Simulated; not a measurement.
# BBaF6, PBE: a self-consistent calculation at fixed positions

Program: an electronic-structure code (development build), plane waves with its own PAW datasets. The cell is a known structure type with other elements put in, then strained and with its atoms displaced. It was generated, and needn't be a real material.

## Input

Lengths are in Å, energies in eV and positions fractional. Keys for the starting density, mixing and convergence are left out.

```yaml
crystal:
  lattice:
    - [4.792061, -0.042982, 0.022258]
    - [-0.707009, 4.503564, -0.021504]
    - [-0.635834, -0.736214, 4.818694]
  atoms:
    - { symbol: B, position: [0.987878, 0.979651, 0.99456] }
    - { symbol: Ba, position: [0.509385, 0.502819, 0.495037] }
    - { symbol: F, position: [0.746186, 0.753361, 0.072655] }
    - { symbol: F, position: [0.074422, 0.745804, 0.757537] }
    - { symbol: F, position: [0.729863, 0.098256, 0.74261] }
    - { symbol: F, position: [0.256975, 0.243033, 0.897941] }
    - { symbol: F, position: [0.234169, 0.89618, 0.242279] }
    - { symbol: F, position: [0.91338, 0.251665, 0.264312] }
kpoints:
  mp_grid: { grid: [4, 4, 4], shift: [0.5, 0.5, 0.0] }
magnetization:
  spin_polarized: false
scf:
  occupations: { method: fermi_dirac, width: 0.0267 }
  lower_state_search: "off"
hamiltonian:
  pseudopotentials: { kind: paw }
  xc: pbe
basis:
  ecutwfc: 420
```

## Result

- Free energy: -10958.7996 eV per cell, -1369.8500 eV per atom (its zero depends on the PAW datasets)
- Energy extrapolated to zero smearing: -10958.7904 eV per cell
- Valence electrons: 55
- k-points at the start of the run: 32
- Spin: not polarised

Electrons near each atom are the smooth valence density's integral over a sphere (radii in Å: B 1.15, Ba 1.40, F 0.96). The spheres may overlap, only waves up to 11 Å⁻¹ are summed, and the values aren't ionic charges.

| Atom | Electrons |
|---|---|
| B 1 | 3.28 |
| Ba 2 | 7.32 |
| F 3 | 6.73 |
| F 4 | 6.68 |
| F 5 | 6.63 |
| F 6 | 6.61 |
| F 7 | 6.66 |
| F 8 | 6.62 |

Long-wave Fourier components of the smooth valence density, as its integral over the cell times exp(-iG·r), in electrons:

| h k l | d, Å | Re | Im |
|---|---|---|---|
| 0 0 1 | 4.819 | 6.25 | 0.89 |
| 1 0 0 | 4.675 | 6.27 | 0.91 |
| 0 1 0 | 4.442 | 6.22 | 0.48 |
| 1 0 -1 | 3.636 | 5.36 | 0.46 |
| 1 -1 0 | 3.563 | 4.51 | -1.37 |
| 0 1 -1 | 3.554 | 4.72 | 1.50 |
| 1 0 1 | 3.131 | 4.36 | -1.46 |
| 0 1 1 | 3.038 | 6.04 | 1.95 |
| 1 1 0 | 2.961 | 4.76 | 0.98 |
| 1 -1 1 | 2.881 | 7.98 | -0.89 |
| 1 -1 -1 | 2.849 | 5.73 | -1.35 |
| 1 1 -1 | 2.780 | 6.49 | 3.04 |
| 0 0 2 | 2.409 | -11.8 | 1.33 |
| 2 0 0 | 2.337 | -10.9 | -1.65 |

This state isn't known to be the ground state.
